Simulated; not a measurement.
# Ga2Ni2N2, PBEsol +U: a self-consistent calculation at fixed positions

Program: an electronic-structure code (development build), plane waves with its own PAW datasets. The cell is a known structure type with other elements put in, at an estimated volume. It was generated, and needn't be a real material.

## Input

Lengths are in Å, energies in eV and positions fractional. Keys for the starting density, mixing and convergence are left out.

```yaml
crystal:
  lattice:
    - [3.38623859, 0.0, 0.0]
    - [0.0, 3.38623859, 0.0]
    - [0.0, 0.0, 6.62855054]
  atoms:
    - { symbol: Ga, position: [0.0, 0.0, 0.25] }
    - { symbol: Ga, position: [0.0, 0.0, 0.75] }
    - { symbol: Ni, position: [0.5, 0.5, 0.0] }
    - { symbol: Ni, position: [0.5, 0.5, 0.5] }
    - { symbol: "N", position: [0.0, 0.5, 0.0] }
    - { symbol: "N", position: [0.5, 0.0, 0.5] }
kpoints:
  mp_grid: { grid: [5, 5, 3], shift: [0.5, 0.5, 0.0] }
magnetization:
  spin_polarized: false
scf:
  occupations: { method: gaussian, width: 0.0381 }
  lower_state_search: "off"
hamiltonian:
  pseudopotentials: { kind: paw }
  xc: pbesol
  hubbard:
    projectors: all-electron-ortho-atomic
    sites: [{ species: Ni, l: d, u_eff: 6.25 }]
basis:
  ecutwfc: 420
```

## Result

- Free energy: -19844.9016 eV per cell, -3307.4836 eV per atom (its zero depends on the PAW datasets)
- Energy extrapolated to zero smearing: -19844.8986 eV per cell
- Valence electrons: 72
- k-points at the start of the run: 12
- Spin: not polarised

Electrons near each atom are the smooth valence density's integral over a sphere (radii in Å: Ga 1.40, Ni 1.38, N 1.02). The spheres may overlap, only waves up to 11 Å⁻¹ are summed, and the values aren't ionic charges.

| Atom | Electrons |
|---|---|
| Ga 1 | 11.78 |
| Ga 2 | 11.78 |
| Ni 3 | 18.92 |
| Ni 4 | 18.92 |
| N 5 | 5.06 |
| N 6 | 5.06 |

Eigenvalues of the Hubbard occupation matrices (for one spin):

- Ni 3 3d: 0.67 0.90 0.92 0.94 0.98
- Ni 4 3d: 0.67 0.90 0.92 0.94 0.98

Long-wave Fourier components of the smooth valence density, as its integral over the cell times exp(-iG·r), in electrons:

| h k l | d, Å | Re | Im |
|---|---|---|---|
| 0 1 0 | 3.386 | -9.69 | 0.00 |
| 1 0 0 | 3.386 | -9.69 | 0.00 |
| 0 0 2 | 3.314 | 16.8 | 0.00 |
| 0 1 1 | 3.015 | -6.64 | 0.00 |
| 0 1 -1 | 3.015 | -6.64 | 0.00 |
| 1 0 1 | 3.015 | 6.64 | 0.00 |
| 1 0 -1 | 3.015 | 6.64 | 0.00 |
| 1 1 0 | 2.394 | 34.6 | 0.00 |
| 1 -1 0 | 2.394 | 34.6 | 0.00 |
| 0 1 2 | 2.369 | -39.5 | 0.00 |
| 0 1 -2 | 2.369 | -39.5 | 0.00 |
| 1 0 2 | 2.369 | -39.5 | 0.00 |
| 1 0 -2 | 2.369 | -39.5 | 0.00 |
| 1 1 2 | 1.941 | 3.10 | 0.00 |

This state isn't known to be the ground state.
